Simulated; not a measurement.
# Cs2MoBr6, r2SCAN: a self-consistent calculation at fixed positions

Program: an electronic-structure code (development build), plane waves with its own PAW datasets. The cell is a known structure type with other elements put in, at an estimated volume. It was generated, and needn't be a real material.

## Input

Lengths are in Å, energies in eV and positions fractional. Keys for the starting density, mixing and convergence are left out.

```yaml
crystal:
  lattice:
    - [0.0, 5.320804, 5.320804]
    - [5.320804, 0.0, 5.320804]
    - [5.320804, 5.320804, 0.0]
  atoms:
    - { symbol: Cs, position: [0.25, 0.25, 0.25] }
    - { symbol: Cs, position: [0.75, 0.75, 0.75] }
    - { symbol: Mo, position: [0.0, 0.0, 0.0] }
    - { symbol: Br, position: [0.2306, 0.7694, 0.2306] }
    - { symbol: Br, position: [0.2306, 0.7694, 0.7694] }
    - { symbol: Br, position: [0.7694, 0.2306, 0.7694] }
    - { symbol: Br, position: [0.7694, 0.2306, 0.2306] }
    - { symbol: Br, position: [0.2306, 0.2306, 0.7694] }
    - { symbol: Br, position: [0.7694, 0.7694, 0.2306] }
kpoints:
  mp_grid: { grid: [3, 3, 3], shift: [0.0, 0.0, 0.0] }
magnetization:
  spin_polarized: false
scf:
  occupations: { method: fermi_dirac, width: 0.0344 }
  lower_state_search: "off"
hamiltonian:
  pseudopotentials: { kind: paw }
  xc: r2scan
basis:
  ecutwfc: 500
```

## Result

- Free energy: -33107.9277 eV per cell, -3678.6586 eV per atom (its zero depends on the PAW datasets)
- Energy extrapolated to zero smearing: -33107.9000 eV per cell
- Valence electrons: 74
- k-points at the start of the run: 4
- Spin: not polarised

Electrons near each atom are the smooth valence density's integral over a sphere (radii in Å: Cs 1.40, Mo 1.40, Br 1.40). The spheres may overlap, only waves up to 11 Å⁻¹ are summed, and the values aren't ionic charges.

| Atom | Electrons |
|---|---|
| Cs 1 | 6.68 |
| Cs 2 | 6.68 |
| Mo 3 | 12.72 |
| Br 4 | 6.18 |
| Br 5 | 6.18 |
| Br 6 | 6.18 |
| Br 7 | 6.18 |
| Br 8 | 6.18 |
| Br 9 | 6.18 |

Long-wave Fourier components of the smooth valence density, as its integral over the cell times exp(-iG·r), in electrons:

| h k l | d, Å | Re | Im |
|---|---|---|---|
| 0 1 0 | 6.144 | 15.9 | 0.00 |
| 1 0 0 | 6.144 | 15.9 | 0.00 |
| 1 1 1 | 6.144 | 15.9 | 0.00 |
| 0 0 1 | 6.144 | 15.9 | 0.00 |
| 0 1 1 | 5.321 | 10.0 | 0.00 |
| 1 0 1 | 5.321 | 10.0 | 0.00 |
| 1 1 0 | 5.321 | 10.0 | 0.00 |
| 0 1 -1 | 3.762 | 10.2 | 0.00 |
| 1 0 -1 | 3.762 | 10.2 | 0.00 |
| 1 1 2 | 3.762 | 10.2 | 0.00 |
| 1 2 1 | 3.762 | 10.2 | 0.00 |
| 1 -1 0 | 3.762 | 10.2 | 0.00 |
| 2 1 1 | 3.762 | 10.2 | 0.00 |
| 0 1 2 | 3.209 | 7.36 | 0.00 |

This state isn't known to be the ground state.
